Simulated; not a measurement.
# SiCaO4Li2, PBE: a self-consistent calculation at fixed positions

Program: an electronic-structure code (development build), plane waves with its own PAW datasets. The cell matches entry 1529968 of the Crystallography Open Database, at 1.010 times its volume per atom.

## Input

Lengths are in Å, energies in eV and positions fractional. Keys for the starting density, mixing and convergence are left out.

```yaml
crystal:
  lattice:
    - [-2.532162, 2.532162, 3.254132]
    - [2.532162, -2.532162, 3.254132]
    - [2.532162, 2.532162, -3.254132]
  atoms:
    - { symbol: Si, position: [0.0, 0.0, 0.0] }
    - { symbol: Ca, position: [0.5, 0.5, 0.0] }
    - { symbol: O, position: [0.331, 0.331, 0.378] }
    - { symbol: O, position: [0.669, 0.047, 0.0] }
    - { symbol: O, position: [0.953, 0.953, 0.622] }
    - { symbol: O, position: [0.047, 0.669, 0.0] }
    - { symbol: Li, position: [0.75, 0.25, 0.5] }
    - { symbol: Li, position: [0.25, 0.75, 0.5] }
kpoints:
  mp_grid: { grid: [5, 5, 5], shift: [0.0, 0.0, 0.0] }
magnetization:
  spin_polarized: false
scf:
  occupations: { method: fermi_dirac }
  lower_state_search: "off"
hamiltonian:
  pseudopotentials: { kind: paw }
  xc: pbe
total_charge: 1
basis:
  ecutwfc: 420
```

## Result

- Free energy: -5148.4397 eV per cell, -643.5550 eV per atom (its zero depends on the PAW datasets)
- Energy extrapolated to zero smearing: -5148.3503 eV per cell
- Valence electrons: 43
- k-points at the start of the run: 18
- Spin: not polarised

Electrons near each atom are the smooth valence density's integral over a sphere (radii in Å: Si 1.40, Ca 1.40, O 0.95, Li 1.40). The spheres may overlap, only waves up to 11 Å⁻¹ are summed, and the values aren't ionic charges.

| Atom | Electrons |
|---|---|
| Si 1 | 7.07 |
| Ca 2 | 8.42 |
| O 3 | 5.74 |
| O 4 | 5.74 |
| O 5 | 5.74 |
| O 6 | 5.74 |
| Li 7 | 3.57 |
| Li 8 | 3.57 |

Long-wave Fourier components of the smooth valence density, as its integral over the cell times exp(-iG·r), in electrons:

| h k l | d, Å | Re | Im |
|---|---|---|---|
| 0 1 0 | 3.997 | -0.28 | 0.00 |
| 0 1 -1 | 3.997 | -0.28 | 0.00 |
| 1 0 0 | 3.997 | -0.28 | 0.00 |
| 1 0 -1 | 3.997 | -0.28 | 0.00 |
| 0 0 1 | 3.581 | 6.54 | 0.00 |
| 1 -1 0 | 3.581 | 6.54 | 0.00 |
| 1 1 -1 | 3.254 | -0.86 | 0.00 |
| 1 -1 1 | 2.532 | -2.67 | 0.00 |
| 1 -1 -1 | 2.532 | -2.67 | 0.00 |
| 0 2 -1 | 2.408 | 7.93 | -12.8 |
| 1 1 0 | 2.408 | 7.93 | 12.8 |
| 1 1 -2 | 2.408 | 7.93 | 12.8 |
| 2 0 -1 | 2.408 | 7.93 | -12.8 |
| 0 1 1 | 2.139 | -6.01 | 6.64 |

This state isn't known to be the ground state.
